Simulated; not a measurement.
# InHg, PBE: a self-consistent calculation at fixed positions

Program: an electronic-structure code (development build), plane waves with its own PAW datasets. The cell is a known structure type with other elements put in, then strained and with its atoms displaced. It was generated, and needn't be a real material.

## Input

Lengths are in Å, energies in eV and positions fractional. Keys for the starting density, mixing and convergence are left out.

```yaml
crystal:
  lattice:
    - [-0.018636, 2.88076, 2.89047]
    - [2.867664, -0.006003, 2.877836]
    - [2.860216, 2.860679, 0.001445]
  atoms:
    - { symbol: In, position: [0.026675, 0.990629, 0.003316] }
    - { symbol: Hg, position: [0.514376, 0.503154, 0.490127] }
kpoints:
  mp_grid: { grid: [5, 5, 5], shift: [0.5, 0.5, 0.5] }
magnetization:
  spin_polarized: false
scf:
  occupations: { method: fermi_dirac, width: 0.0307 }
  lower_state_search: "off"
hamiltonian:
  pseudopotentials: { kind: paw }
  xc: pbe
basis:
  ecutwfc: 420
```

## Result

- Free energy: -19411.0289 eV per cell, -9705.5145 eV per atom (its zero depends on the PAW datasets)
- Energy extrapolated to zero smearing: -19411.0265 eV per cell
- Valence electrons: 33
- k-points at the start of the run: 63
- Spin: not polarised

Electrons near each atom are the smooth valence density's integral over a sphere (radii in Å: In 1.40, Hg 1.40). The spheres may overlap, only waves up to 11 Å⁻¹ are summed, and the values aren't ionic charges.

| Atom | Electrons |
|---|---|
| In 1 | 11.49 |
| Hg 2 | 18.71 |

Long-wave Fourier components of the smooth valence density, as its integral over the cell times exp(-iG·r), in electrons:

| h k l | d, Å | Re | Im |
|---|---|---|---|
| 1 0 0 | 3.342 | -5.40 | -0.15 |
| 0 1 0 | 3.322 | -5.33 | 0.75 |
| 1 1 1 | 3.313 | -5.36 | -0.41 |
| 0 0 1 | 3.311 | -5.28 | -1.01 |
| 1 1 0 | 2.883 | 19.2 | -2.11 |
| 1 0 1 | 2.874 | 19.1 | -1.69 |
| 0 1 1 | 2.873 | 19.2 | 0.78 |
| 1 -1 0 | 2.041 | 12.7 | -1.66 |
| 2 1 1 | 2.040 | 12.6 | -2.53 |
| 1 0 -1 | 2.039 | 12.7 | -1.92 |
| 1 2 1 | 2.031 | 12.7 | -0.88 |
| 0 1 -1 | 2.030 | 12.7 | -0.26 |
| 1 1 2 | 2.023 | 12.6 | -0.61 |
| 2 1 0 | 1.743 | -2.26 | 0.16 |

This state isn't known to be the ground state.
